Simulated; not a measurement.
# Ir2Mg6, a composed functional: a self-consistent calculation at fixed positions

Program: an electronic-structure code (development build), plane waves with its own PAW datasets. The cell is a known structure type with other elements put in, at an estimated volume. It was generated, and needn't be a real material.

## Input

Lengths are in Å, energies in eV and positions fractional. Keys for the starting density, mixing and convergence are left out.

```yaml
crystal:
  lattice:
    - [0.0, 3.83784674, 0.0]
    - [3.83784674, 0.0, 0.0]
    - [1.91892337, 1.91892337, -7.91758285]
  atoms:
    - { symbol: Ir, position: [0.11755, 0.11755, 0.7649] }
    - { symbol: Ir, position: [0.88245, 0.88245, 0.2351] }
    - { symbol: Mg, position: [0.5, 0.0, 0.0] }
    - { symbol: Mg, position: [0.0, 0.5, 0.0] }
    - { symbol: Mg, position: [0.75, 0.25, 0.5] }
    - { symbol: Mg, position: [0.25, 0.75, 0.5] }
    - { symbol: Mg, position: [0.62872, 0.62872, 0.74256] }
    - { symbol: Mg, position: [0.37128, 0.37128, 0.25744] }
kpoints:
  mp_grid: { grid: [5, 5, 3], shift: [0.0, 0.0, 0.0] }
magnetization:
  spin_polarized: false
scf:
  occupations: { method: fermi_dirac, width: 0.0728 }
  lower_state_search: "off"
hamiltonian:
  pseudopotentials: { kind: paw }
  xc: { exchange: { pbe: 0.27, rpw86: 0.73 }, correlation: pbe }
basis:
  ecutwfc: 420
```

## Result

- Free energy: -35569.0596 eV per cell, -4446.1324 eV per atom (its zero depends on the PAW datasets)
- Energy extrapolated to zero smearing: -35569.0398 eV per cell
- Valence electrons: 94
- k-points at the start of the run: 24
- Spin: not polarised

Electrons near each atom are the smooth valence density's integral over a sphere (radii in Å: Ir 1.40, Mg 1.40). The spheres may overlap, only waves up to 11 Å⁻¹ are summed, and the values aren't ionic charges.

| Atom | Electrons |
|---|---|
| Ir 1 | 16.11 |
| Ir 2 | 16.11 |
| Mg 3 | 9.55 |
| Mg 4 | 9.55 |
| Mg 5 | 9.40 |
| Mg 6 | 9.40 |
| Mg 7 | 9.46 |
| Mg 8 | 9.46 |

Long-wave Fourier components of the smooth valence density, as the integral over the cell of the density times exp(-iG·r), in electrons:

| h k l | d, Å | Re | Im |
|---|---|---|---|
| 0 0 1 | 7.918 | 2.08 | 0.00 |
| 0 0 2 | 3.959 | -8.55 | 0.00 |
| 0 1 0 | 3.730 | 6.98 | 0.00 |
| 0 1 1 | 3.730 | 6.98 | 0.00 |
| 1 0 0 | 3.730 | 6.98 | 0.00 |
| 1 0 1 | 3.730 | 6.98 | 0.00 |
| 0 1 2 | 3.104 | -1.51 | 0.00 |
| 0 1 -1 | 3.104 | -1.52 | 0.00 |
| 1 0 2 | 3.104 | -1.51 | 0.00 |
| 1 0 -1 | 3.104 | -1.52 | 0.00 |
| 1 1 1 | 2.714 | 4.18 | 0.00 |
| 1 -1 0 | 2.714 | 4.18 | 0.00 |
| 0 0 3 | 2.639 | -2.93 | 0.00 |
| 1 1 0 | 2.567 | 0.90 | 0.00 |

This state isn't known to be the ground state.
